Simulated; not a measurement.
# Nb4Ni4Ge4, r2SCAN: a self-consistent calculation at fixed positions

Program: an electronic-structure code (development build), plane waves with its own PAW datasets. The cell is a slab in vacuum. It was generated, and needn't be a real material.

## Input

Lengths are in Å, energies in eV and positions fractional. Keys for the starting density, mixing and convergence are left out.

```yaml
crystal:
  lattice:
    - [7.499484, 0.0, 0.0]
    - [-0.128978, 7.405056, 0.0]
    - [0.0, 0.0, 11.906878]
  atoms:
    - { symbol: Nb, position: [0.661601, 0.980735, 0.072091] }
    - { symbol: Nb, position: [0.164828, 0.436439, 0.064232] }
    - { symbol: Nb, position: [0.799756, 0.322741, 0.217285] }
    - { symbol: Nb, position: [0.316437, 0.79534, 0.197412] }
    - { symbol: Ni, position: [0.070653, 0.038236, 0.105801] }
    - { symbol: Ni, position: [0.569345, 0.333478, 0.017475] }
    - { symbol: Ni, position: [0.40156, 0.42758, 0.25944] }
    - { symbol: Ni, position: [0.903432, 0.67464, 0.161568] }
    - { symbol: Ge, position: [0.376259, 0.141611, 0.147817] }
    - { symbol: Ge, position: [0.897838, 0.213205, 0.0031] }
    - { symbol: Ge, position: [0.118176, 0.752497, 0.015671] }
    - { symbol: Ge, position: [0.591599, 0.587172, 0.125025] }
kpoints:
  mp_grid: { grid: [3, 3, 1], shift: [0.5, 0.5, 0.0] }
magnetization:
  spin_polarized: false
scf:
  occupations: { method: fermi_dirac }
  lower_state_search: "off"
hamiltonian:
  pseudopotentials: { kind: paw }
  xc: r2scan
basis:
  ecutwfc: 500
```

## Result

- Free energy: -58833.6452 eV per cell, -4902.8038 eV per atom (its zero depends on the PAW datasets)
- Energy extrapolated to zero smearing: -58833.4237 eV per cell
- Valence electrons: 180
- k-points at the start of the run: 5
- Spin: not polarised

Electrons near each atom are the smooth valence density's integral over a sphere (radii in Å: Nb 1.40, Ni 1.38, Ge 1.40). The spheres may overlap, only waves up to 11 Å⁻¹ are summed, and the values aren't ionic charges.

| Atom | Electrons |
|---|---|
| Nb 1 | 11.07 |
| Nb 2 | 11.05 |
| Nb 3 | 10.96 |
| Nb 4 | 11.08 |
| Ni 5 | 17.67 |
| Ni 6 | 17.46 |
| Ni 7 | 17.33 |
| Ni 8 | 17.39 |
| Ge 9 | 13.10 |
| Ge 10 | 13.16 |
| Ge 11 | 13.08 |
| Ge 12 | 13.12 |

Long-wave Fourier components of the smooth valence density, as the integral over the cell of the density times exp(-iG·r), in electrons:

| h k l | d, Å | Re | Im |
|---|---|---|---|
| 0 0 1 | 11.907 | 114 | -102 |
| 1 0 0 | 7.498 | -1.36 | -3.08 |
| 0 1 0 | 7.405 | -15.9 | -16.4 |
| 1 0 1 | 6.345 | 3.65 | 13.4 |
| 1 0 -1 | 6.345 | 17.8 | -5.03 |
| 0 1 1 | 6.288 | 0.39 | 2.98 |
| 0 1 -1 | 6.288 | 3.70 | -26.3 |
| 0 0 2 | 5.953 | 13.2 | -87.8 |
| 1 -1 0 | 5.315 | 10.2 | -24.3 |
| 1 1 0 | 5.224 | 30.6 | 12.9 |
| 1 -1 1 | 4.854 | -17.4 | -30.3 |
| 1 -1 -1 | 4.854 | 17.4 | -0.20 |
| 1 1 1 | 4.784 | 22.7 | -0.81 |
| 1 1 -1 | 4.784 | 17.5 | 14.8 |

This state isn't known to be the ground state. Spin polarisation was switched off, and a magnetic state may lie much lower.
